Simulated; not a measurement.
# FPb, PBE: a self-consistent calculation at fixed positions

Program: an electronic-structure code (development build), plane waves with its own PAW datasets. The system is an isolated atom, molecule or cluster in a periodic box.

## Input

Lengths are in Å, energies in eV and positions fractional. Keys for the starting density, mixing and convergence are left out.

```yaml
crystal:
  lattice:
    - [9.378965, 0.0, 0.0]
    - [0.0, 8.64184, 0.0]
    - [0.0, 0.0, 6.928425]
  atoms:
    - { symbol: F, position: [0.404965, 0.206936, 0.680944] }
    - { symbol: Pb, position: [0.284908, 0.003995, 0.688824] }
kpoints:
  mp_grid: { grid: [1, 1, 1], shift: [0.0, 0.0, 0.0] }
magnetization:
  spin_polarized: false
scf:
  occupations: { method: fermi_dirac }
  lower_state_search: "off"
hamiltonian:
  pseudopotentials: { kind: paw }
  xc: pbe
basis:
  ecutwfc: 420
```

## Result

- Free energy: -12712.9306 eV per cell, -6356.4653 eV per atom (its zero depends on the PAW datasets)
- Energy extrapolated to zero smearing: -12712.8200 eV per cell
- Valence electrons: 21
- k-points at the start of the run: 1
- Spin: not polarised

Electrons near each atom are the smooth valence density's integral over a sphere (radii in Å: F 0.96, Pb 1.40). The spheres may overlap, only waves up to 11 Å⁻¹ are summed, and the values aren't ionic charges.

| Atom | Electrons |
|---|---|
| F 1 | 6.64 |
| Pb 2 | 11.91 |

Long-wave Fourier components of the smooth valence density, as its integral over the cell times exp(-iG·r), in electrons:

| h k l | d, Å | Re | Im |
|---|---|---|---|
| 1 0 0 | 9.379 | -8.63 | -16.3 |
| 0 1 0 | 8.642 | 14.3 | -7.11 |
| 0 0 1 | 6.928 | -7.40 | 17.4 |
| 1 1 0 | 6.355 | -7.94 | -6.86 |
| 1 -1 0 | 6.355 | -0.03 | -17.9 |
| 1 0 1 | 5.573 | 16.8 | -1.61 |
| 1 0 -1 | 5.573 | -10.3 | 13.0 |
| 0 1 1 | 5.406 | 1.19 | 14.7 |
| 0 1 -1 | 5.406 | -11.0 | -9.04 |
| 2 0 0 | 4.689 | -6.93 | 10.4 |
| 1 1 1 | 4.683 | 8.51 | -4.74 |
| 1 1 -1 | 4.683 | -2.53 | 8.74 |
| 1 -1 1 | 4.683 | 14.8 | 6.42 |
| 1 -1 -1 | 4.683 | -15.1 | 6.34 |

This state isn't known to be the ground state.
